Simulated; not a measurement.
# Co3Se2K2, PBE: a self-consistent calculation at fixed positions

Program: an electronic-structure code (development build), plane waves with its own PAW datasets. The cell is a slab in vacuum. It was generated, and needn't be a real material.

## Input

Lengths are in Å, energies in eV and positions fractional. Keys for the starting density, mixing and convergence are left out.

```yaml
crystal:
  lattice:
    - [5.697389, 0.0, 0.0]
    - [-2.918779, -5.190011, 0.0]
    - [0.0, 0.0, 13.121756]
  atoms:
    - { symbol: Co, position: [0.26126, 0.340333, 0.309824] }
    - { symbol: Co, position: [0.358239, 0.091144, 0.131163] }
    - { symbol: Co, position: [0.235367, 0.80674, 0.309474] }
    - { symbol: Se, position: [0.823899, 0.343929, 0.046024] }
    - { symbol: Se, position: [0.984021, 0.941666, 0.207744] }
    - { symbol: K, position: [0.433956, 0.672263, 0.125263] }
    - { symbol: K, position: [0.734512, 0.318777, 0.315055] }
kpoints:
  mp_grid: { grid: [4, 4, 1], shift: [0.0, 0.0, 0.0] }
magnetization:
  spin_polarized: false
scf:
  occupations: { method: fermi_dirac }
  lower_state_search: "off"
hamiltonian:
  pseudopotentials: { kind: paw }
  xc: pbe
basis:
  ecutwfc: 420
```

## Result

- Free energy: -29385.6967 eV per cell, -4197.9567 eV per atom (its zero depends on the PAW datasets)
- Energy extrapolated to zero smearing: -29385.3810 eV per cell
- Valence electrons: 101
- k-points at the start of the run: 10
- Spin: not polarised

Electrons near each atom are the smooth valence density's integral over a sphere (radii in Å: Co 1.39, Se 1.40, K 1.40). The spheres may overlap, only waves up to 11 Å⁻¹ are summed, and the values aren't ionic charges.

| Atom | Electrons |
|---|---|
| Co 1 | 16.16 |
| Co 2 | 16.54 |
| Co 3 | 16.24 |
| Se 4 | 14.80 |
| Se 5 | 15.22 |
| K 6 | 7.95 |
| K 7 | 7.92 |

Long-wave Fourier components of the smooth valence density, as its integral over the cell times exp(-iG·r), in electrons:

| h k l | d, Å | Re | Im |
|---|---|---|---|
| 0 0 1 | 13.122 | 21.0 | -76.8 |
| 0 0 2 | 6.561 | -30.1 | -11.7 |
| 0 1 0 | 5.190 | 8.76 | -13.6 |
| 1 -1 0 | 5.023 | -7.96 | -16.2 |
| 1 0 0 | 4.966 | 3.67 | -23.9 |
| 0 1 1 | 4.826 | -0.17 | -20.6 |
| 0 1 -1 | 4.826 | 9.05 | 2.80 |
| 1 -1 1 | 4.691 | -20.3 | -8.86 |
| 1 -1 -1 | 4.691 | 4.61 | -4.59 |
| 1 0 1 | 4.644 | -28.3 | 7.33 |
| 1 0 -1 | 4.644 | 25.8 | 13.5 |
| 0 0 3 | 4.374 | 15.4 | 0.54 |
| 0 1 2 | 4.070 | -15.7 | -24.2 |
| 0 1 -2 | 4.070 | -11.0 | 5.46 |

This state isn't known to be the ground state.
